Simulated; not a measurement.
# K2Sb2O6, r2SCAN: a self-consistent calculation at fixed positions

Program: an electronic-structure code (development build), plane waves with its own PAW datasets. The cell is a slab in vacuum. It was generated, and needn't be a real material.

## Input

Lengths are in Å, energies in eV and positions fractional. Keys for the starting density, mixing and convergence are left out.

```yaml
crystal:
  lattice:
    - [6.782104, 0.0, 0.0]
    - [-2.115339, 4.897589, 0.0]
    - [0.0, 0.0, 21.16835903]
  atoms:
    - { symbol: K, position: [0.211696, 0.999201, 0.58201708] }
    - { symbol: K, position: [0.030836, 0.428689, 0.51242843] }
    - { symbol: Sb, position: [0.504351, 0.141338, 0.4015427] }
    - { symbol: Sb, position: [0.569957, 0.691622, 0.47361954] }
    - { symbol: O, position: [0.846695, 0.100652, 0.5984573] }
    - { symbol: O, position: [0.724601, 0.123397, 0.45986333] }
    - { symbol: O, position: [0.779887, 0.627724, 0.53844223] }
    - { symbol: O, position: [0.439149, 0.316011, 0.48625283] }
    - { symbol: O, position: [0.372779, 0.743278, 0.42325096] }
    - { symbol: O, position: [0.460041, 0.78704, 0.54493387] }
kpoints:
  mp_grid: { grid: [3, 4, 1], shift: [0.5, 0.5, 0.0] }
magnetization:
  spin_polarized: false
scf:
  occupations: { method: fermi_dirac }
  lower_state_search: "off"
hamiltonian:
  pseudopotentials: { kind: paw }
  xc: r2scan
efield:
  axis: 3
  dipole_correction: true
  amplitude: -0.143
basis:
  ecutwfc: 500
```

## Result

- Free energy: -19484.2438 eV per cell, -1948.4244 eV per atom (its zero depends on the PAW datasets)
- Energy extrapolated to zero smearing: -19484.0742 eV per cell
- Valence electrons: 84
- k-points at the start of the run: 6
- Spin: not polarised

Electrons near each atom are the smooth valence density's integral over a sphere (radii in Å: K 1.40, Sb 1.40, O 0.95). The spheres may overlap, only waves up to 11 Å⁻¹ are summed, and the values aren't ionic charges.

| Atom | Electrons |
|---|---|
| K 1 | 7.84 |
| K 2 | 7.97 |
| Sb 3 | 13.27 |
| Sb 4 | 14.28 |
| O 5 | 5.24 |
| O 6 | 5.69 |
| O 7 | 5.44 |
| O 8 | 5.73 |
| O 9 | 5.84 |
| O 10 | 5.69 |

Long-wave Fourier components of the smooth valence density, as the integral over the cell of the density times exp(-iG·r), in electrons:

| h k l | d, Å | Re | Im |
|---|---|---|---|
| 0 0 1 | 21.168 | -76.6 | -4.00 |
| 0 0 2 | 10.584 | 57.3 | 6.39 |
| 0 0 3 | 7.056 | -32.8 | -6.52 |
| 1 0 0 | 6.226 | -26.4 | 5.45 |
| 1 0 1 | 5.973 | 24.1 | 8.14 |
| 1 0 -1 | 5.973 | 23.6 | -19.1 |
| 1 0 2 | 5.367 | -18.0 | -16.9 |
| 1 0 -2 | 5.367 | -16.3 | 28.2 |
| 0 0 4 | 5.292 | 10.9 | 4.91 |
| 1 -1 0 | 4.910 | -7.07 | 6.11 |
| 0 1 0 | 4.898 | 7.15 | 1.48 |
| 1 -1 1 | 4.783 | 3.32 | -0.93 |
| 1 -1 -1 | 4.783 | 7.35 | -12.7 |
| 0 1 1 | 4.771 | -6.84 | -2.10 |

This state isn't known to be the ground state.
